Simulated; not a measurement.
# Bi2Hg2I2Se4, PBE: a self-consistent calculation at fixed positions

Program: an electronic-structure code (development build), plane waves with its own PAW datasets. The cell is a known structure type with other elements put in, then strained and with its atoms displaced. It was generated, and needn't be a real material.

## Input

Lengths are in Å, energies in eV and positions fractional. Keys for the starting density, mixing and convergence are left out.

```yaml
crystal:
  lattice:
    - [-0.004857, 4.30603, -0.019862]
    - [7.009699, -2.160927, 0.008247]
    - [0.163138, 0.048108, -10.451939]
  atoms:
    - { symbol: Bi, position: [0.301912, 0.572615, 0.311298] }
    - { symbol: Bi, position: [0.716788, 0.428654, 0.685539] }
    - { symbol: Hg, position: [0.993703, 0.991063, 0.494279] }
    - { symbol: Hg, position: [0.996307, 0.99283, 0.003361] }
    - { symbol: I, position: [0.343238, 0.717137, 0.930863] }
    - { symbol: I, position: [0.626783, 0.287856, 0.065426] }
    - { symbol: Se, position: [0.944639, 0.833805, 0.261358] }
    - { symbol: Se, position: [0.074365, 0.15119, 0.739601] }
    - { symbol: Se, position: [0.348555, 0.72326, 0.563179] }
    - { symbol: Se, position: [0.633975, 0.280022, 0.45076] }
kpoints:
  mp_grid: { grid: [5, 3, 2], shift: [0.5, 0.0, 0.0] }
magnetization:
  spin_polarized: false
scf:
  occupations: { method: fermi_dirac }
  lower_state_search: "off"
hamiltonian:
  pseudopotentials: { kind: paw }
  xc: pbe
basis:
  ecutwfc: 420
```

## Result

- Free energy: -89324.6566 eV per cell, -8932.4657 eV per atom (its zero depends on the PAW datasets)
- Energy extrapolated to zero smearing: -89324.6526 eV per cell
- Valence electrons: 168
- k-points at the start of the run: 16
- Spin: not polarised

Electrons near each atom are the smooth valence density's integral over a sphere (radii in Å: Bi 1.40, Hg 1.40, I 1.40, Se 1.40). The spheres may overlap, only waves up to 11 Å⁻¹ are summed, and the values aren't ionic charges.

| Atom | Electrons |
|---|---|
| Bi 1 | 12.59 |
| Bi 2 | 12.62 |
| Hg 3 | 18.44 |
| Hg 4 | 18.42 |
| I 5 | 15.06 |
| I 6 | 15.05 |
| Se 7 | 14.94 |
| Se 8 | 14.87 |
| Se 9 | 14.88 |
| Se 10 | 14.92 |

Long-wave Fourier components of the smooth valence density, as its integral over the cell times exp(-iG·r), in electrons:

| h k l | d, Å | Re | Im |
|---|---|---|---|
| 0 0 1 | 10.452 | -12.3 | 0.45 |
| 0 1 0 | 7.006 | 16.9 | 2.79 |
| 0 1 1 | 5.863 | 18.7 | 0.28 |
| 0 1 -1 | 5.777 | -6.06 | -0.13 |
| 0 0 2 | 5.226 | 29.4 | -1.09 |
| 0 1 2 | 4.221 | 11.1 | 0.01 |
| 0 1 -2 | 4.157 | 34.0 | -2.03 |
| 1 -1 0 | 4.119 | 15.6 | -5.47 |
| 1 0 0 | 4.113 | 16.8 | -2.48 |
| 1 0 1 | 3.845 | 8.16 | -1.27 |
| 1 -1 1 | 3.837 | -8.67 | -2.52 |
| 1 -1 -1 | 3.826 | 12.0 | 2.32 |
| 1 0 -1 | 3.810 | -5.96 | -1.08 |
| 0 2 0 | 3.503 | -13.7 | 2.92 |

This state isn't known to be the ground state.
